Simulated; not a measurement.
# SMg, RPBE: a self-consistent calculation at fixed positions

Program: an electronic-structure code (development build), plane waves with its own PAW datasets. The cell matches entry 8104342 of the Crystallography Open Database, at 0.975 times its volume per atom.

## Input

Lengths are in Å, energies in eV and positions fractional. Keys for the starting density, mixing and convergence are left out.

```yaml
crystal:
  lattice:
    - [0.0, 2.57512859, 2.57512859]
    - [2.57512859, 0.0, 2.57512859]
    - [2.57512859, 2.57512859, 0.0]
  atoms:
    - { symbol: S, position: [0.5, 0.5, 0.5] }
    - { symbol: Mg, position: [0.0, 0.0, 0.0] }
kpoints:
  mp_grid: { grid: [6, 6, 6], shift: [0.0, 0.0, 0.0] }
magnetization:
  spin_polarized: false
scf:
  occupations: { method: fermi_dirac }
  lower_state_search: "off"
hamiltonian:
  pseudopotentials: { kind: paw }
  xc: rpbe
basis:
  ecutwfc: 420
```

## Result

- Free energy: -2834.9289 eV per cell, -1417.4645 eV per atom (its zero depends on the PAW datasets)
- Energy extrapolated to zero smearing: -2834.9289 eV per cell
- Valence electrons: 16
- k-points at the start of the run: 16
- Spin: not polarised

Electrons near each atom are the smooth valence density's integral over a sphere (radii in Å: S 1.32, Mg 1.40). The spheres may overlap, only waves up to 11 Å⁻¹ are summed, and the values aren't ionic charges.

| Atom | Electrons |
|---|---|
| S 1 | 5.53 |
| Mg 2 | 9.01 |

Long-wave Fourier components of the smooth valence density, as its integral over the cell times exp(-iG·r), in electrons:

| h k l | d, Å | Re | Im |
|---|---|---|---|
| 0 1 0 | 2.974 | 4.36 | 0.00 |
| 1 0 0 | 2.974 | 4.36 | 0.00 |
| 1 1 1 | 2.974 | 4.36 | 0.00 |
| 0 0 1 | 2.974 | 4.36 | 0.00 |
| 0 1 1 | 2.575 | 8.54 | 0.00 |
| 1 0 1 | 2.575 | 8.54 | 0.00 |
| 1 1 0 | 2.575 | 8.54 | 0.00 |
| 1 2 1 | 1.821 | 5.84 | 0.00 |
| 1 -1 0 | 1.821 | 5.84 | 0.00 |
| 2 1 1 | 1.821 | 5.84 | 0.00 |
| 0 1 -1 | 1.821 | 5.84 | 0.00 |
| 1 0 -1 | 1.821 | 5.84 | 0.00 |
| 1 1 2 | 1.821 | 5.84 | 0.00 |
| 0 2 1 | 1.553 | 4.76 | 0.00 |

This state isn't known to be the ground state.
